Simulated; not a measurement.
# Li3Sn3, PBE: a self-consistent calculation at fixed positions

Program: an electronic-structure code (development build), plane waves with its own PAW datasets. The cell is strained, with displaced atoms. It was generated, and needn't be a real material.

## Input

Lengths are in Å, energies in eV and positions fractional. Keys for the starting density, mixing and convergence are left out.

```yaml
crystal:
  lattice:
    - [5.115562, 0.025334, -0.038511]
    - [0.015582, 3.28254, 0.043238]
    - [-1.973352, 0.092392, 7.286099]
  atoms:
    - { symbol: Li, position: [0.261513, 0.486691, 0.340523] }
    - { symbol: Li, position: [0.733546, 0.566236, 0.661623] }
    - { symbol: Sn, position: [0.248964, 0.97283, 0.664928] }
    - { symbol: Sn, position: [0.744237, 0.984442, 0.338048] }
    - { symbol: Li, position: [0.516426, 0.438805, 0.973854] }
    - { symbol: Sn, position: [0.010046, 0.026443, 0.002627] }
kpoints:
  mp_grid: { grid: [4, 6, 3], shift: [0.0, 0.5, 0.5] }
magnetization:
  spin_polarized: false
scf:
  occupations: { method: fermi_dirac, width: 0.0522 }
  lower_state_search: "off"
hamiltonian:
  pseudopotentials: { kind: paw }
  xc: pbe
basis:
  ecutwfc: 420
```

## Result

- Free energy: -18688.4937 eV per cell, -3114.7489 eV per atom (its zero depends on the PAW datasets)
- Energy extrapolated to zero smearing: -18688.4811 eV per cell
- Valence electrons: 51
- k-points at the start of the run: 36
- Spin: not polarised

Electrons near each atom are the smooth valence density's integral over a sphere (radii in Å: Li 1.40, Sn 1.40). The spheres may overlap, only waves up to 11 Å⁻¹ are summed, and the values aren't ionic charges.

| Atom | Electrons |
|---|---|
| Li 1 | 2.67 |
| Li 2 | 2.71 |
| Sn 3 | 12.25 |
| Sn 4 | 12.22 |
| Li 5 | 2.68 |
| Sn 6 | 12.21 |

Long-wave Fourier components of the smooth valence density, as its integral over the cell times exp(-iG·r), in electrons:

| h k l | d, Å | Re | Im |
|---|---|---|---|
| 0 0 1 | 7.269 | -0.66 | 0.38 |
| 1 0 0 | 4.927 | 8.00 | -0.48 |
| 1 0 -1 | 4.709 | -5.68 | -0.36 |
| 1 0 1 | 3.648 | 20.5 | -0.71 |
| 0 0 2 | 3.635 | 0.83 | 0.54 |
| 1 0 -2 | 3.393 | 19.9 | 1.12 |
| 0 1 0 | 3.281 | 20.6 | 0.79 |
| 0 1 1 | 3.022 | -1.32 | -3.79 |
| 0 1 -1 | 2.961 | 1.08 | -3.16 |
| 1 1 0 | 2.752 | 8.72 | -1.09 |
| 1 -1 0 | 2.711 | 9.24 | 0.25 |
| 1 -1 -1 | 2.695 | -6.75 | 0.45 |
| 1 1 -1 | 2.690 | -6.20 | -3.05 |
| 1 0 2 | 2.609 | -3.91 | -1.09 |

This state isn't known to be the ground state.
